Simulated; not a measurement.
# Y2ZrTeI6, PBE with spin-orbit coupling: a self-consistent calculation at fixed positions

Program: an electronic-structure code (development build), plane waves with its own PAW datasets. The cell is a known structure type with other elements put in, at an estimated volume. It was generated, and needn't be a real material.

## Input

Lengths are in Å, energies in eV and positions fractional. Keys for the starting density, mixing and convergence are left out.

```yaml
crystal:
  lattice:
    - [3.716255, 6.436738, 0.0]
    - [-3.716255, 6.436738, 0.0]
    - [-3.716255, 2.145575, 6.633297]
  atoms:
    - { symbol: "Y", position: [0.286, 0.428, 0.858] }
    - { symbol: "Y", position: [0.765, 0.47, 0.295] }
    - { symbol: Zr, position: [0.0002, 0.9996, 0.0006] }
    - { symbol: Te, position: [0.4942, 0.0116, 0.4826] }
    - { symbol: I, position: [0.127, 0.162, 0.213] }
    - { symbol: I, position: [0.711, 0.914, 0.213] }
    - { symbol: I, position: [0.375, 0.498, 0.213] }
    - { symbol: I, position: [0.223, 0.16, 0.731] }
    - { symbol: I, position: [0.617, 0.492, 0.731] }
    - { symbol: I, position: [0.891, 0.886, 0.731] }
kpoints:
  mp_grid: { grid: [3, 4, 3], shift: [0.0, 0.0, 0.5] }
magnetization:
  noncollinear: true
  spin_orbit: true
scf:
  occupations: { method: fermi_dirac }
hamiltonian:
  pseudopotentials: { kind: paw_fr }
  xc: pbe
basis:
  ecutwfc: 420
```

## Result

- Free energy: -63962.8913 eV per cell, -6396.2891 eV per atom (its zero depends on the PAW datasets)
- Energy extrapolated to zero smearing: -63962.7306 eV per cell
- Valence electrons: 152
- k-points at the start of the run: 19
- Spin: spinor wavefunctions, with every site's spin moment under 0.01 μB

Electrons near each atom are the smooth valence density's integral over a sphere (radii in Å: Y 1.40, Zr 1.40, Te 1.40, I 1.40). The spheres may overlap, only waves up to 11 Å⁻¹ are summed, and the values aren't ionic charges.

| Atom | Electrons |
|---|---|
| Y 1 | 8.98 |
| Y 2 | 8.93 |
| Zr 3 | 10.15 |
| Te 4 | 14.37 |
| I 5 | 15.25 |
| I 6 | 15.25 |
| I 7 | 15.25 |
| I 8 | 15.21 |
| I 9 | 15.21 |
| I 10 | 15.21 |

Long-wave Fourier components of the smooth valence density, as its integral over the cell times exp(-iG·r), in electrons:

| h k l | d, Å | Re | Im |
|---|---|---|---|
| 0 0 1 | 6.633 | 4.36 | -2.23 |
| 1 1 0 | 6.124 | -5.84 | 2.35 |
| 1 0 0 | 6.124 | -5.84 | -2.35 |
| 0 1 1 | 6.124 | -5.84 | -2.35 |
| 0 1 0 | 5.404 | 16.6 | -14.4 |
| 1 0 -1 | 5.404 | 16.6 | -14.4 |
| 1 1 1 | 5.404 | 16.6 | 14.4 |
| 1 1 -1 | 3.936 | 19.4 | 2.47 |
| 1 0 1 | 3.936 | 19.4 | -2.48 |
| 0 1 2 | 3.936 | 19.4 | -2.47 |
| 2 1 0 | 3.716 | -1.92 | 1.38 |
| 1 2 1 | 3.716 | -1.92 | -1.38 |
| 1 -1 -1 | 3.716 | -1.92 | -1.38 |
| 1 0 -2 | 3.385 | -4.49 | -0.60 |

This state isn't known to be the ground state.
